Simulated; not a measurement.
# Ag3Ca3As3, PBE: a self-consistent calculation at fixed positions

Program: an electronic-structure code (development build), plane waves with its own PAW datasets. The cell is strained, with displaced atoms. It was generated, and needn't be a real material.

## Input

Lengths are in Å, energies in eV and positions fractional. Keys for the starting density, mixing and convergence are left out.

```yaml
crystal:
  lattice:
    - [7.046775, -0.016571, -0.010051]
    - [-3.537738, 6.132317, 0.020554]
    - [-0.005958, 0.010628, 4.172444]
  atoms:
    - { symbol: Ag, position: [0.19135, 0.985752, 0.93708] }
    - { symbol: Ag, position: [0.771704, 0.748236, 0.039397] }
    - { symbol: Ag, position: [0.03829, 0.285219, 0.957506] }
    - { symbol: Ca, position: [0.557106, 0.987761, 0.485609] }
    - { symbol: Ca, position: [0.403453, 0.355818, 0.52818] }
    - { symbol: Ca, position: [0.049651, 0.638199, 0.479666] }
    - { symbol: As, position: [0.248896, 0.624626, 0.010472] }
    - { symbol: As, position: [0.708737, 0.358913, 0.006291] }
    - { symbol: As, position: [0.914126, 0.970583, 0.61731] }
kpoints:
  mp_grid: { grid: [3, 3, 4], shift: [0.0, 0.0, 0.5] }
magnetization:
  spin_polarized: false
scf:
  occupations: { method: fermi_dirac }
  lower_state_search: "off"
hamiltonian:
  pseudopotentials: { kind: paw }
  xc: pbe
basis:
  ecutwfc: 420
```

## Result

- Free energy: -42791.9665 eV per cell, -4754.6629 eV per atom (its zero depends on the PAW datasets)
- Energy extrapolated to zero smearing: -42791.9545 eV per cell
- Valence electrons: 132
- k-points at the start of the run: 18
- Spin: not polarised

Electrons near each atom are the smooth valence density's integral over a sphere (radii in Å: Ag 1.40, Ca 1.40, As 1.40). The spheres may overlap, only waves up to 11 Å⁻¹ are summed, and the values aren't ionic charges.

| Atom | Electrons |
|---|---|
| Ag 1 | 18.34 |
| Ag 2 | 18.39 |
| Ag 3 | 18.59 |
| Ca 4 | 8.55 |
| Ca 5 | 8.50 |
| Ca 6 | 8.83 |
| As 7 | 14.71 |
| As 8 | 14.18 |
| As 9 | 14.68 |

Long-wave Fourier components of the smooth valence density, as the integral over the cell of the density times exp(-iG·r), in electrons:

| h k l | d, Å | Re | Im |
|---|---|---|---|
| 0 1 0 | 6.124 | 5.92 | 3.97 |
| 1 -1 0 | 6.120 | 10.2 | -1.97 |
| 1 0 0 | 6.096 | 26.5 | -1.00 |
| 0 0 1 | 4.172 | 37.5 | 12.7 |
| 1 -2 0 | 3.540 | 13.3 | -12.4 |
| 1 1 0 | 3.525 | 4.28 | 1.55 |
| 2 -1 0 | 3.523 | 13.8 | 23.1 |
| 0 1 1 | 3.456 | -4.73 | 10.8 |
| 1 -1 -1 | 3.455 | 1.50 | -10.6 |
| 1 0 1 | 3.443 | 20.1 | 7.10 |
| 1 0 -1 | 3.443 | 8.76 | -13.4 |
| 0 1 -1 | 3.440 | -18.3 | -12.9 |
| 1 -1 1 | 3.439 | -1.07 | 5.70 |
| 0 2 0 | 3.062 | -1.07 | 11.6 |

This state isn't known to be the ground state.
